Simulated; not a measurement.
# Cd2N2Ti2, a composed functional: a self-consistent calculation at fixed positions

Program: an electronic-structure code (development build), plane waves with its own PAW datasets. The cell is a known structure type with other elements put in, at an estimated volume. It was generated, and needn't be a real material.

## Input

Lengths are in Å, energies in eV and positions fractional. Keys for the starting density, mixing and convergence are left out.

```yaml
crystal:
  lattice:
    - [1.74431, 3.021232, 0.0]
    - [-1.74431, 3.021232, 0.0]
    - [0.0, -2.014155, 8.928958]
  atoms:
    - { symbol: Cd, position: [0.3868, 0.3868, 0.1604] }
    - { symbol: Cd, position: [0.6132, 0.6132, 0.8396] }
    - { symbol: "N", position: [0.2039, 0.2039, 0.6117] }
    - { symbol: "N", position: [0.7961, 0.7961, 0.3883] }
    - { symbol: Ti, position: [0.1194, 0.1194, 0.3582], spin: 1.0 }
    - { symbol: Ti, position: [0.8806, 0.8806, 0.6418], spin: -1.0 }
kpoints:
  mp_grid: { grid: [4, 4, 1], shift: [0, 0, 0] }
magnetization:
  spin_polarized: true
scf:
  occupations: { method: cold, width: 0.0154 }
hamiltonian:
  pseudopotentials: { kind: paw }
  xc:
    exchange: pbe
    correlation: pbe
    exx: [{ coeff: 0.206, omega: 0.592 }, { coeff: 0.134 }]
basis:
  ecutwfc: 420
```

## Result

The hybrid ran on the mesh above. Its free energy and density were then corrected to a 6×6×2 mesh, by adding the change that a PBE run showed between the two meshes.

- Free energy: -22283.1142 eV per cell, -3713.8524 eV per atom (its zero depends on the PAW datasets)
- Valence electrons: 74
- k-points at the start of the run: 7
- Spin: collinear, with every site's spin moment under 0.01 μB

Electrons near each atom are the smooth valence density's integral over a sphere (radii in Å: Cd 1.40, N 1.02, Ti 1.40). The spheres may overlap, only waves up to 11 Å⁻¹ are summed, and the values aren't ionic charges.

| Atom | Electrons |
|---|---|
| Cd 1 | 18.83 |
| Cd 2 | 18.83 |
| N 3 | 4.94 |
| N 4 | 4.94 |
| Ti 5 | 11.35 |
| Ti 6 | 11.35 |

Long-wave Fourier components of the smooth valence density, as its integral over the cell times exp(-iG·r), in electrons:

| h k l | d, Å | Re | Im |
|---|---|---|---|
| 0 0 1 | 8.929 | -1.11 | 0.00 |
| 0 0 2 | 4.465 | -16.7 | 0.00 |
| 0 1 0 | 3.002 | -7.72 | 0.00 |
| 1 0 0 | 3.002 | -7.72 | 0.00 |
| 1 1 -1 | 3.002 | -7.70 | 0.00 |
| 0 0 3 | 2.976 | -10.4 | 0.00 |
| 0 1 -1 | 2.947 | -0.75 | 0.00 |
| 1 0 -1 | 2.947 | -0.75 | 0.00 |
| 1 1 0 | 2.947 | -0.76 | 0.00 |
| 0 1 1 | 2.754 | -34.9 | 0.00 |
| 1 0 1 | 2.754 | -34.9 | 0.00 |
| 1 1 -2 | 2.754 | -34.9 | 0.00 |
| 0 1 -2 | 2.632 | 18.0 | 0.00 |
| 1 0 -2 | 2.632 | 18.0 | 0.00 |

This state isn't known to be the ground state.
